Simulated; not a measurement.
# BO4GeLiZn2InDy, PBE: a self-consistent calculation at fixed positions

Program: an electronic-structure code (development build), plane waves with its own PAW datasets. The cell is a stack of two films. It was generated, and needn't be a real material.

## Input

Lengths are in Å, energies in eV and positions fractional. Keys for the starting density, mixing and convergence are left out.

```yaml
crystal:
  lattice:
    - [4.552601, 0.026686, -0.017207]
    - [2.208131, 3.893773, 0.057917]
    - [-0.02875, 0.129497, 7.828986]
  atoms:
    - { symbol: B, position: [0.441867, 0.657133, 0.203274] }
    - { symbol: O, position: [0.674882, 0.324125, 0.266808] }
    - { symbol: O, position: [0.087846, 0.678971, 0.174435] }
    - { symbol: O, position: [0.476922, 0.843716, 0.102359] }
    - { symbol: O, position: [0.376218, 0.847868, 0.361873] }
    - { symbol: Ge, position: [0.750875, 0.022399, 0.101521] }
    - { symbol: Li, position: [0.027081, 0.375918, 0.354566] }
    - { symbol: Zn, position: [0.97479, 0.090248, 0.672296] }
    - { symbol: Zn, position: [0.616925, 0.777066, 0.903771] }
    - { symbol: In, position: [0.690273, 0.777457, 0.528879] }
    - { symbol: Dy, position: [0.343182, 0.391985, 0.776626] }
kpoints:
  mp_grid: { grid: [5, 5, 3], shift: [0.5, 0.0, 0.0] }
magnetization:
  spin_polarized: false
scf:
  occupations: { method: fermi_dirac }
  lower_state_search: "off"
hamiltonian:
  pseudopotentials: { kind: paw }
  xc: pbe
basis:
  ecutwfc: 420
```

## Result

- Free energy: -29758.7335 eV per cell, -2705.3394 eV per atom (its zero depends on the PAW datasets)
- Energy extrapolated to zero smearing: -29758.3493 eV per cell
- Valence electrons: 101
- k-points at the start of the run: 38
- Spin: not polarised

Electrons near each atom are the smooth valence density's integral over a sphere (radii in Å: B 1.15, O 0.95, Ge 1.40, Li 1.40, Zn 1.40, In 1.40, Dy 1.40). The spheres may overlap, only waves up to 11 Å⁻¹ are summed, and the values aren't ionic charges.

| Atom | Electrons |
|---|---|
| B 1 | 6.27 |
| O 2 | 5.94 |
| O 3 | 5.97 |
| O 4 | 6.33 |
| O 5 | 5.94 |
| Ge 6 | 15.04 |
| Li 7 | 3.67 |
| Zn 8 | 11.43 |
| Zn 9 | 12.57 |
| In 10 | 12.05 |
| Dy 11 | 18.15 |

Long-wave Fourier components of the smooth valence density, as its integral over the cell times exp(-iG·r), in electrons:

| h k l | d, Å | Re | Im |
|---|---|---|---|
| 0 0 1 | 7.825 | 7.82 | 5.60 |
| 1 0 0 | 3.946 | -15.2 | 11.7 |
| 0 0 2 | 3.913 | -13.8 | -9.42 |
| 1 1 0 | 3.907 | -3.55 | 7.28 |
| 0 1 0 | 3.879 | 9.29 | 10.6 |
| 1 0 -1 | 3.557 | -18.8 | 3.47 |
| 0 1 1 | 3.523 | 13.6 | -3.58 |
| 1 1 1 | 3.511 | -6.34 | 6.70 |
| 1 0 1 | 3.491 | 0.37 | 2.81 |
| 1 1 -1 | 3.480 | 3.08 | 16.6 |
| 0 1 -1 | 3.430 | -7.49 | 9.59 |
| 1 0 -2 | 2.811 | -13.4 | 31.8 |
| 0 1 2 | 2.802 | 11.8 | 3.79 |
| 1 1 2 | 2.780 | -5.88 | -21.8 |

This state isn't known to be the ground state.
